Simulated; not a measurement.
# Ti4Re2Si4, a composed functional: a self-consistent calculation at fixed positions

Program: an electronic-structure code (development build), plane waves with its own PAW datasets. The cell is a known structure type with other elements put in, at an estimated volume. It was generated, and needn't be a real material.

## Input

Lengths are in Å, energies in eV and positions fractional. Keys for the starting density, mixing and convergence are left out.

```yaml
crystal:
  lattice:
    - [6.57353, 0.0, 0.0]
    - [0.0, 6.57353, 0.0]
    - [0.0, 0.0, 3.554254]
  atoms:
    - { symbol: Ti, position: [0.18, 0.68, 0.5] }
    - { symbol: Ti, position: [0.32, 0.18, 0.5] }
    - { symbol: Ti, position: [0.82, 0.32, 0.5] }
    - { symbol: Ti, position: [0.68, 0.82, 0.5] }
    - { symbol: Re, position: [0.0, 0.0, 0.0] }
    - { symbol: Re, position: [0.5, 0.5, 0.0] }
    - { symbol: Si, position: [0.389, 0.889, 0.0] }
    - { symbol: Si, position: [0.111, 0.389, 0.0] }
    - { symbol: Si, position: [0.611, 0.111, 0.0] }
    - { symbol: Si, position: [0.889, 0.611, 0.0] }
kpoints:
  mp_grid: { grid: [2, 2, 3], shift: [0, 0, 0] }
magnetization:
  spin_polarized: false
scf:
  occupations: { method: cold, width: 0.1161 }
hamiltonian:
  pseudopotentials: { kind: paw }
  xc:
    exchange: pbe
    correlation: pbe
    exx: { coeff: 0.207, omega: 0.234 }
basis:
  ecutwfc: 420
```

## Result

The hybrid ran on the mesh above. Its free energy and density were then corrected to a 3×3×5 mesh, by adding the change that a PBE run showed between the two meshes.

- Free energy: -34284.8159 eV per cell, -3428.4816 eV per atom (its zero depends on the PAW datasets)
- Valence electrons: 94
- k-points at the start of the run: 6
- Spin: not polarised

Electrons near each atom are the smooth valence density's integral over a sphere (radii in Å: Ti 1.40, Re 1.40, Si 1.40). The spheres may overlap, only waves up to 11 Å⁻¹ are summed, and the values aren't ionic charges.

| Atom | Electrons |
|---|---|
| Ti 1 | 10.94 |
| Ti 2 | 10.94 |
| Ti 3 | 10.94 |
| Ti 4 | 10.94 |
| Re 5 | 13.48 |
| Re 6 | 13.48 |
| Si 7 | 4.01 |
| Si 8 | 4.01 |
| Si 9 | 4.01 |
| Si 10 | 4.01 |

Long-wave Fourier components of the smooth valence density, as its integral over the cell times exp(-iG·r), in electrons:

| h k l | d, Å | Re | Im |
|---|---|---|---|
| 1 1 0 | 4.648 | 10.6 | 0.00 |
| 1 -1 0 | 4.648 | 10.6 | 0.00 |
| 0 0 1 | 3.554 | -7.13 | 0.00 |
| 0 2 0 | 3.287 | -0.73 | 0.00 |
| 2 0 0 | 3.287 | -0.73 | 0.00 |
| 1 2 0 | 2.940 | -17.3 | 0.00 |
| 1 -2 0 | 2.940 | 17.3 | 0.00 |
| 2 1 0 | 2.940 | 17.3 | 0.00 |
| 2 -1 0 | 2.940 | -17.3 | 0.00 |
| 1 1 1 | 2.823 | 18.0 | 0.00 |
| 1 1 -1 | 2.823 | 18.0 | 0.00 |
| 1 -1 1 | 2.823 | 18.0 | 0.00 |
| 1 -1 -1 | 2.823 | 18.0 | 0.00 |
| 0 2 1 | 2.413 | 27.7 | 0.00 |

This state isn't known to be the ground state.
